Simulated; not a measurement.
# LuO6RuBa2, r2SCAN: a self-consistent calculation at fixed positions

Program: an electronic-structure code (development build), plane waves with its own PAW datasets. The cell is strained, with displaced atoms. It was generated, and needn't be a real material.

## Input

Lengths are in Å, energies in eV and positions fractional. Keys for the starting density, mixing and convergence are left out.

```yaml
crystal:
  lattice:
    - [-0.010107, 4.243843, 4.146625]
    - [4.172063, -0.010189, 4.146707]
    - [4.139215, 4.211078, 0.022658]
  atoms:
    - { symbol: Lu, position: [0.005135, 0.003307, 0.994254] }
    - { symbol: O, position: [0.744768, 0.246901, 0.261863] }
    - { symbol: O, position: [0.24311, 0.726405, 0.305571] }
    - { symbol: O, position: [0.259896, 0.730918, 0.736526] }
    - { symbol: O, position: [0.734713, 0.282368, 0.745921] }
    - { symbol: O, position: [0.254223, 0.297509, 0.725668] }
    - { symbol: O, position: [0.758078, 0.742733, 0.257701] }
    - { symbol: Ru, position: [0.512633, 0.510973, 0.472163] }
    - { symbol: Ba, position: [0.225714, 0.249771, 0.274168] }
    - { symbol: Ba, position: [0.755228, 0.764901, 0.750172] }
kpoints:
  mp_grid: { grid: [4, 4, 4], shift: [0.5, 0.0, 0.5] }
magnetization:
  spin_polarized: false
scf:
  occupations: { method: fermi_dirac, width: 0.0637 }
  lower_state_search: "off"
hamiltonian:
  pseudopotentials: { kind: paw }
  xc: r2scan
basis:
  ecutwfc: 500
```

## Result

- Free energy: -35984.9496 eV per cell, -3598.4950 eV per atom (its zero depends on the PAW datasets)
- Energy extrapolated to zero smearing: -35984.8846 eV per cell
- Valence electrons: 97
- k-points at the start of the run: 32
- Spin: not polarised

Electrons near each atom are the smooth valence density's integral over a sphere (radii in Å: Lu 1.40, O 0.95, Ru 1.40, Ba 1.40). The spheres may overlap, only waves up to 11 Å⁻¹ are summed, and the values aren't ionic charges.

| Atom | Electrons |
|---|---|
| Lu 1 | 23.24 |
| O 2 | 5.71 |
| O 3 | 5.72 |
| O 4 | 5.69 |
| O 5 | 5.66 |
| O 6 | 5.70 |
| O 7 | 5.73 |
| Ru 8 | 15.71 |
| Ba 9 | 7.36 |
| Ba 10 | 7.36 |

Long-wave Fourier components of the smooth valence density, as its integral over the cell times exp(-iG·r), in electrons:

| h k l | d, Å | Re | Im |
|---|---|---|---|
| 0 1 0 | 4.838 | 4.66 | 0.61 |
| 1 0 0 | 4.838 | 8.90 | 0.40 |
| 1 1 1 | 4.823 | 5.63 | -0.50 |
| 0 0 1 | 4.788 | 3.64 | -0.99 |
| 1 0 1 | 4.232 | 31.7 | 2.39 |
| 0 1 1 | 4.160 | 31.3 | -0.66 |
| 1 1 0 | 4.135 | 31.5 | -0.22 |
| 1 -1 0 | 2.982 | 24.3 | 1.09 |
| 2 1 1 | 2.966 | 24.1 | 0.86 |
| 1 1 2 | 2.952 | 24.3 | 2.60 |
| 0 1 -1 | 2.950 | 24.6 | -2.02 |
| 1 2 1 | 2.941 | 24.2 | -2.12 |
| 1 0 -1 | 2.925 | 23.0 | 0.39 |
| 2 0 1 | 2.552 | 9.77 | -0.69 |

This state isn't known to be the ground state.
